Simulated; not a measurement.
# TbGeHGa, a composed functional: a self-consistent calculation at fixed positions

Program: an electronic-structure code (development build), plane waves with its own PAW datasets. The cell is a known structure type with other elements put in, then strained and with its atoms displaced. It was generated, and needn't be a real material.

## Input

Lengths are in Å, energies in eV and positions fractional. Keys for the starting density, mixing and convergence are left out.

```yaml
crystal:
  lattice:
    - [4.393789, -0.005991, -0.002319]
    - [-2.202083, 3.800429, 0.015718]
    - [-0.002685, 0.019467, 5.09435]
  atoms:
    - { symbol: Tb, position: [0.006715, 0.009776, 0.995358] }
    - { symbol: Ge, position: [0.336011, 0.667239, 0.450712] }
    - { symbol: H, position: [0.659101, 0.329199, 0.93861] }
    - { symbol: Ga, position: [0.673231, 0.345699, 0.594682] }
kpoints:
  mp_grid: { grid: [5, 5, 4], shift: [0.5, 0.5, 0.0] }
magnetization:
  spin_polarized: false
scf:
  occupations: { method: fermi_dirac }
  lower_state_search: standard
hamiltonian:
  pseudopotentials: { kind: paw }
  xc: { exchange: r2scan, correlation: pbesol }
basis:
  ecutwfc: 500
```

## Result

- Free energy: -18084.2352 eV per cell, -4521.0588 eV per atom (its zero depends on the PAW datasets)
- Energy extrapolated to zero smearing: -18084.1182 eV per cell
- Valence electrons: 47
- k-points at the start of the run: 51
- Spin: not polarised

Electrons near each atom are the smooth valence density's integral over a sphere (radii in Å: Tb 1.40, Ge 1.40, H 0.66, Ga 1.40). The spheres may overlap, only waves up to 11 Å⁻¹ are summed, and the values aren't ionic charges.

| Atom | Electrons |
|---|---|
| Tb 1 | 16.70 |
| Ge 2 | 12.87 |
| H 3 | 0.67 |
| Ga 4 | 12.06 |

Long-wave Fourier components of the smooth valence density, as its integral over the cell times exp(-iG·r), in electrons:

| h k l | d, Å | Re | Im |
|---|---|---|---|
| 0 0 1 | 5.094 | -4.63 | 3.36 |
| 1 -1 0 | 3.808 | 2.94 | 0.14 |
| 1 0 0 | 3.799 | 2.65 | -0.29 |
| 0 1 0 | 3.797 | 1.86 | -0.41 |
| 1 -1 -1 | 3.057 | 12.2 | -1.09 |
| 0 1 1 | 3.056 | 27.5 | -4.32 |
| 1 0 1 | 3.050 | 12.4 | 0.71 |
| 1 -1 1 | 3.043 | 26.9 | -2.48 |
| 1 0 -1 | 3.041 | 27.0 | 1.94 |
| 0 1 -1 | 3.034 | 13.2 | -1.96 |
| 0 0 2 | 2.547 | 20.7 | -1.65 |
| 2 -1 0 | 2.197 | 24.5 | -0.43 |
| 1 -2 0 | 2.196 | 24.5 | 1.48 |
| 1 1 0 | 2.191 | 24.4 | -1.90 |

This state isn't known to be the ground state.
